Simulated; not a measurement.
# ZnCu2S4, PBE: a self-consistent calculation at fixed positions

Program: an electronic-structure code (development build), plane waves with its own PAW datasets. The cell is a known structure type with other elements put in, then strained and with its atoms displaced. It was generated, and needn't be a real material.

## Input

Lengths are in Å, energies in eV and positions fractional. Keys for the starting density, mixing and convergence are left out.

```yaml
crystal:
  lattice:
    - [-0.011029, 5.501915, -0.001906]
    - [5.516735, -0.011029, 0.00601]
    - [2.747295, 2.747206, -5.081909]
  atoms:
    - { symbol: Zn, position: [0.99679, 0.023274, 0.985649] }
    - { symbol: Cu, position: [0.017291, 0.570759, 0.949943] }
    - { symbol: Cu, position: [0.465534, 0.010255, 0.005109] }
    - { symbol: S, position: [0.390501, 0.403537, 0.74494] }
    - { symbol: S, position: [0.618712, 0.107802, 0.250241] }
    - { symbol: S, position: [0.838213, 0.860886, 0.789993] }
    - { symbol: S, position: [0.066277, 0.627754, 0.259388] }
kpoints:
  mp_grid: { grid: [4, 4, 4], shift: [0.0, 0.5, 0.0] }
magnetization:
  spin_polarized: false
scf:
  occupations: { method: fermi_dirac }
  lower_state_search: "off"
hamiltonian:
  pseudopotentials: { kind: paw }
  xc: pbe
basis:
  ecutwfc: 420
```

## Result

- Free energy: -20176.7435 eV per cell, -2882.3919 eV per atom (its zero depends on the PAW datasets)
- Energy extrapolated to zero smearing: -20176.6214 eV per cell
- Valence electrons: 74
- k-points at the start of the run: 32
- Spin: not polarised

Electrons near each atom are the smooth valence density's integral over a sphere (radii in Å: Zn 1.40, Cu 1.40, S 1.32). The spheres may overlap, only waves up to 11 Å⁻¹ are summed, and the values aren't ionic charges.

| Atom | Electrons |
|---|---|
| Zn 1 | 11.74 |
| Cu 2 | 18.92 |
| Cu 3 | 18.67 |
| S 4 | 5.19 |
| S 5 | 5.16 |
| S 6 | 5.48 |
| S 7 | 5.21 |

Long-wave Fourier components of the smooth valence density, as its integral over the cell times exp(-iG·r), in electrons:

| h k l | d, Å | Re | Im |
|---|---|---|---|
| 0 0 1 | 5.084 | 44.2 | 5.48 |
| 0 1 0 | 4.853 | 11.2 | 5.95 |
| 0 1 1 | 4.845 | 10.8 | -0.51 |
| 1 0 1 | 4.840 | 10.8 | 0.68 |
| 1 0 0 | 4.838 | 10.1 | -3.11 |
| 1 -1 0 | 3.904 | -20.7 | -8.44 |
| 1 1 1 | 3.888 | -21.9 | 3.76 |
| 1 -1 1 | 3.099 | -18.3 | 0.29 |
| 1 -1 -1 | 3.093 | -18.0 | -14.6 |
| 1 1 0 | 3.090 | -19.9 | 14.8 |
| 1 1 2 | 3.087 | -20.7 | -12.5 |
| 0 1 -1 | 2.891 | 12.6 | 8.55 |
| 1 0 2 | 2.887 | 5.63 | 6.59 |
| 0 1 2 | 2.885 | 7.53 | -3.95 |

This state isn't known to be the ground state.
